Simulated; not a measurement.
# Cu4S4, a composed functional: a self-consistent calculation at fixed positions

Program: an electronic-structure code (development build), plane waves with its own PAW datasets. The cell is a known structure type with other elements put in, at an estimated volume. It was generated, and needn't be a real material.

## Input

Lengths are in Å, energies in eV and positions fractional. Keys for the starting density, mixing and convergence are left out.

```yaml
crystal:
  lattice:
    - [1.88658439, 3.26765925, 0.0]
    - [-1.88658439, 3.26765925, 0.0]
    - [0.0, 0.0, 12.32660772]
  atoms:
    - { symbol: Cu, position: [0.0, 0.0, 0.0] }
    - { symbol: Cu, position: [0.0, 0.0, 0.5] }
    - { symbol: Cu, position: [0.33333, 0.33334, 0.25] }
    - { symbol: Cu, position: [0.66666, 0.66667, 0.75] }
    - { symbol: S, position: [0.0, 0.0, 0.1875] }
    - { symbol: S, position: [0.0, 0.0, 0.6875] }
    - { symbol: S, position: [0.33333, 0.33334, 0.4375] }
    - { symbol: S, position: [0.66666, 0.66667, 0.9375] }
kpoints:
  mp_grid: { grid: [6, 6, 2], shift: [0.0, 0.0, 0.0] }
magnetization:
  spin_polarized: false
scf:
  occupations: { method: fermi_dirac }
  lower_state_search: "off"
hamiltonian:
  pseudopotentials: { kind: paw }
  xc: { exchange: r2scan, correlation: pbesol }
basis:
  ecutwfc: 500
```

## Result

- Free energy: -30180.0604 eV per cell, -3772.5076 eV per atom (its zero depends on the PAW datasets)
- Energy extrapolated to zero smearing: -30179.9389 eV per cell
- Valence electrons: 100
- k-points at the start of the run: 14
- Spin: not polarised

Electrons near each atom are the smooth valence density's integral over a sphere (radii in Å: Cu 1.40, S 1.32). The spheres may overlap, only waves up to 11 Å⁻¹ are summed, and the values aren't ionic charges.

| Atom | Electrons |
|---|---|
| Cu 1 | 18.66 |
| Cu 2 | 18.66 |
| Cu 3 | 18.65 |
| Cu 4 | 18.65 |
| S 5 | 5.39 |
| S 6 | 5.39 |
| S 7 | 5.37 |
| S 8 | 5.37 |

Long-wave Fourier components of the smooth valence density, as its integral over the cell times exp(-iG·r), in electrons:

| h k l | d, Å | Re | Im |
|---|---|---|---|
| 1 0 0 | 3.268 | 18.0 | 0.00 |
| 0 1 0 | 3.268 | 18.0 | 0.00 |
| 1 1 0 | 3.268 | 18.0 | 0.00 |
| 1 0 1 | 3.159 | -27.5 | 4.53 |
| 1 0 -1 | 3.159 | 27.5 | 4.53 |
| 0 1 1 | 3.159 | -27.5 | 4.53 |
| 0 1 -1 | 3.159 | 27.5 | 4.53 |
| 1 1 1 | 3.159 | 27.5 | -4.53 |
| 1 1 -1 | 3.159 | -27.5 | -4.53 |
| 0 0 4 | 3.082 | 58.7 | 10.9 |
| 0 1 2 | 2.887 | 37.6 | -5.14 |
| 0 1 -2 | 2.887 | 37.6 | 5.14 |
| 1 0 2 | 2.887 | 37.6 | -5.14 |
| 1 0 -2 | 2.887 | 37.6 | 5.14 |

This state isn't known to be the ground state.
